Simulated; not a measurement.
# LaPb3, a composed functional: a self-consistent calculation at fixed positions

Program: an electronic-structure code (development build), plane waves with its own PAW datasets. The cell matches entry 1538830 of the Crystallography Open Database, at 0.975 times its volume per atom.

## Input

Lengths are in Å, energies in eV and positions fractional. Keys for the starting density, mixing and convergence are left out.

```yaml
crystal:
  lattice:
    - [4.864734, 0.0, 0.0]
    - [0.0, 4.864734, 0.0]
    - [0.0, 0.0, 4.864734]
  atoms:
    - { symbol: La, position: [0.0, 0.0, 0.0] }
    - { symbol: Pb, position: [0.0, 0.5, 0.5] }
    - { symbol: Pb, position: [0.5, 0.0, 0.5] }
    - { symbol: Pb, position: [0.5, 0.5, 0.0] }
kpoints:
  mp_grid: { grid: [4, 4, 4], shift: [0.5, 0.5, 0.5] }
magnetization:
  spin_polarized: false
scf:
  occupations: { method: fermi_dirac, width: 0.0236 }
  lower_state_search: "off"
hamiltonian:
  pseudopotentials: { kind: paw }
  xc: { exchange: { pbe: 0.47, rpbe: 0.53 }, correlation: pbesol }
basis:
  ecutwfc: 420
```

## Result

- Free energy: -42060.3995 eV per cell, -10515.0999 eV per atom (its zero depends on the PAW datasets)
- Energy extrapolated to zero smearing: -42060.3993 eV per cell
- Valence electrons: 53
- k-points at the start of the run: 4
- Spin: not polarised

Electrons near each atom are the smooth valence density's integral over a sphere (radii in Å: La 1.40, Pb 1.40). The spheres may overlap, only waves up to 11 Å⁻¹ are summed, and the values aren't ionic charges.

| Atom | Electrons |
|---|---|
| La 1 | 8.25 |
| Pb 2 | 12.09 |
| Pb 3 | 12.09 |
| Pb 4 | 12.09 |

Long-wave Fourier components of the smooth valence density, as its integral over the cell times exp(-iG·r), in electrons:

| h k l | d, Å | Re | Im |
|---|---|---|---|
| 0 0 1 | 4.865 | -3.58 | 0.00 |
| 0 1 0 | 4.865 | -3.58 | 0.00 |
| 1 0 0 | 4.865 | -3.58 | 0.00 |
| 0 1 1 | 3.440 | -3.68 | 0.00 |
| 0 1 -1 | 3.440 | -3.68 | 0.00 |
| 1 0 1 | 3.440 | -3.68 | 0.00 |
| 1 0 -1 | 3.440 | -3.68 | 0.00 |
| 1 1 0 | 3.440 | -3.68 | 0.00 |
| 1 -1 0 | 3.440 | -3.68 | 0.00 |
| 1 1 1 | 2.809 | 24.4 | 0.00 |
| 1 1 -1 | 2.809 | 24.4 | 0.00 |
| 1 -1 1 | 2.809 | 24.4 | 0.00 |
| 1 -1 -1 | 2.809 | 24.4 | 0.00 |
| 0 0 2 | 2.432 | 19.9 | 0.00 |

This state isn't known to be the ground state.
